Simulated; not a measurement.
# O2Pa2, PBE: a self-consistent calculation at fixed positions

Program: an electronic-structure code (development build), plane waves with its own PAW datasets. The cell is strained, with displaced atoms. It was generated, and needn't be a real material.

## Input

Lengths are in Å, energies in eV and positions fractional. Keys for the starting density, mixing and convergence are left out.

```yaml
crystal:
  lattice:
    - [-2.497335, 5.027203, 2.507272]
    - [2.503668, 0.002691, 2.508223]
    - [2.504453, 2.516207, 0.001906]
  atoms:
    - { symbol: O, position: [0.993111, 0.991057, 0.98931] }
    - { symbol: O, position: [0.499912, 0.496895, 0.007182] }
    - { symbol: Pa, position: [0.246993, 0.743918, 0.510688] }
    - { symbol: Pa, position: [0.746714, 0.253072, 0.499047] }
kpoints:
  mp_grid: { grid: [3, 6, 6], shift: [0.0, 0.5, 0.0] }
magnetization:
  spin_polarized: false
scf:
  occupations: { method: fermi_dirac }
  lower_state_search: "off"
hamiltonian:
  pseudopotentials: { kind: paw }
  xc: pbe
basis:
  ecutwfc: 420
```

## Result

- Free energy: -28435.2579 eV per cell, -7108.8145 eV per atom (its zero depends on the PAW datasets)
- Energy extrapolated to zero smearing: -28435.1271 eV per cell
- Valence electrons: 38
- k-points at the start of the run: 54
- Spin: not polarised

Electrons near each atom are the smooth valence density's integral over a sphere (radii in Å: O 0.95, Pa 1.40). The spheres may overlap, only waves up to 11 Å⁻¹ are summed, and the values aren't ionic charges.

| Atom | Electrons |
|---|---|
| O 1 | 5.68 |
| O 2 | 5.67 |
| Pa 3 | 9.85 |
| Pa 4 | 9.86 |

Long-wave Fourier components of the smooth valence density, as the integral over the cell of the density times exp(-iG·r), in electrons:

| h k l | d, Å | Re | Im |
|---|---|---|---|
| 1 0 0 | 5.788 | -0.02 | 0.23 |
| 1 0 1 | 3.031 | 0.35 | 0.67 |
| 0 1 0 | 3.024 | -0.29 | 0.15 |
| 0 1 1 | 3.022 | -0.11 | 0.67 |
| 1 1 1 | 2.899 | -0.35 | 0.62 |
| 0 0 1 | 2.896 | -0.28 | 0.37 |
| 1 -1 0 | 2.895 | -0.26 | -0.23 |
| 2 0 0 | 2.894 | -0.28 | 0.03 |
| 2 0 1 | 2.514 | 14.2 | 0.48 |
| 1 1 0 | 2.507 | 14.1 | 0.65 |
| 1 -1 -1 | 2.502 | 14.1 | 0.06 |
| 2 1 1 | 2.305 | -0.03 | 0.85 |
| 2 -1 0 | 2.300 | 0.16 | 0.18 |
| 1 0 -1 | 2.298 | -0.18 | -0.27 |

This state isn't known to be the ground state.
